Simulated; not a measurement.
# Sr4Pd3In2, r2SCAN: a self-consistent calculation at fixed positions

Program: an electronic-structure code (development build), plane waves with its own PAW datasets. The cell is a crystal's, with a point defect. It was generated, and needn't be a real material.

## Input

Lengths are in Å, energies in eV and positions fractional. Keys for the starting density, mixing and convergence are left out.

```yaml
crystal:
  lattice:
    - [0.003137, 5.792904, -0.13692]
    - [5.2782, -2.893726, 0.124962]
    - [1.890984, 0.184119, -8.118326]
  atoms:
    - { symbol: Sr, position: [0.461645, 0.682941, 0.640423] }
    - { symbol: Sr, position: [0.788666, 0.280853, 0.856548] }
    - { symbol: Sr, position: [0.503195, 0.294042, 0.354102] }
    - { symbol: Sr, position: [0.196, 0.691627, 0.146709] }
    - { symbol: Pd, position: [0.991548, 0.717256, 0.50781] }
    - { symbol: Pd, position: [0.717565, 0.732724, 0.996861] }
    - { symbol: Pd, position: [0.989704, 0.265623, 0.487435] }
    - { symbol: In, position: [0.163073, 0.015882, 0.758959] }
    - { symbol: In, position: [0.878614, 0.000316, 0.255034] }
kpoints:
  mp_grid: { grid: [4, 4, 3], shift: [0.0, 0.5, 0.0] }
magnetization:
  spin_polarized: false
scf:
  occupations: { method: gaussian, width: 0.0732 }
  lower_state_search: "off"
hamiltonian:
  pseudopotentials: { kind: paw }
  xc: r2scan
basis:
  ecutwfc: 500
```

## Result

- Free energy: -46406.5346 eV per cell, -5156.2816 eV per atom (its zero depends on the PAW datasets)
- Energy extrapolated to zero smearing: -46406.5312 eV per cell
- Valence electrons: 120
- k-points at the start of the run: 24
- Spin: not polarised

Electrons near each atom are the smooth valence density's integral over a sphere (radii in Å: Sr 1.40, Pd 1.40, In 1.40). The spheres may overlap, only waves up to 11 Å⁻¹ are summed, and the values aren't ionic charges.

| Atom | Electrons |
|---|---|
| Sr 1 | 8.06 |
| Sr 2 | 8.03 |
| Sr 3 | 8.06 |
| Sr 4 | 8.05 |
| Pd 5 | 17.31 |
| Pd 6 | 17.28 |
| Pd 7 | 17.34 |
| In 8 | 11.51 |
| In 9 | 11.56 |

Long-wave Fourier components of the smooth valence density, as its integral over the cell times exp(-iG·r), in electrons:

| h k l | d, Å | Re | Im |
|---|---|---|---|
| 0 0 1 | 8.132 | -16.8 | -0.46 |
| 0 1 0 | 5.155 | 5.79 | 13.4 |
| 1 -1 0 | 5.067 | 13.3 | 0.98 |
| 1 0 0 | 5.027 | 30.7 | 13.8 |
| 0 1 1 | 4.855 | 2.97 | 15.2 |
| 1 0 1 | 4.585 | -15.6 | 10.5 |
| 1 -1 -1 | 4.434 | 3.21 | 2.01 |
| 1 -1 1 | 4.178 | 16.0 | -0.27 |
| 0 0 2 | 4.066 | 17.4 | 3.05 |
| 1 0 -1 | 4.022 | -27.5 | 15.2 |
| 0 1 -1 | 3.981 | 4.40 | 13.7 |
| 0 1 2 | 3.593 | 2.21 | 17.4 |
| 1 0 2 | 3.414 | 2.75 | 16.7 |
| 1 -1 -2 | 3.279 | -6.88 | 0.58 |

This state isn't known to be the ground state.
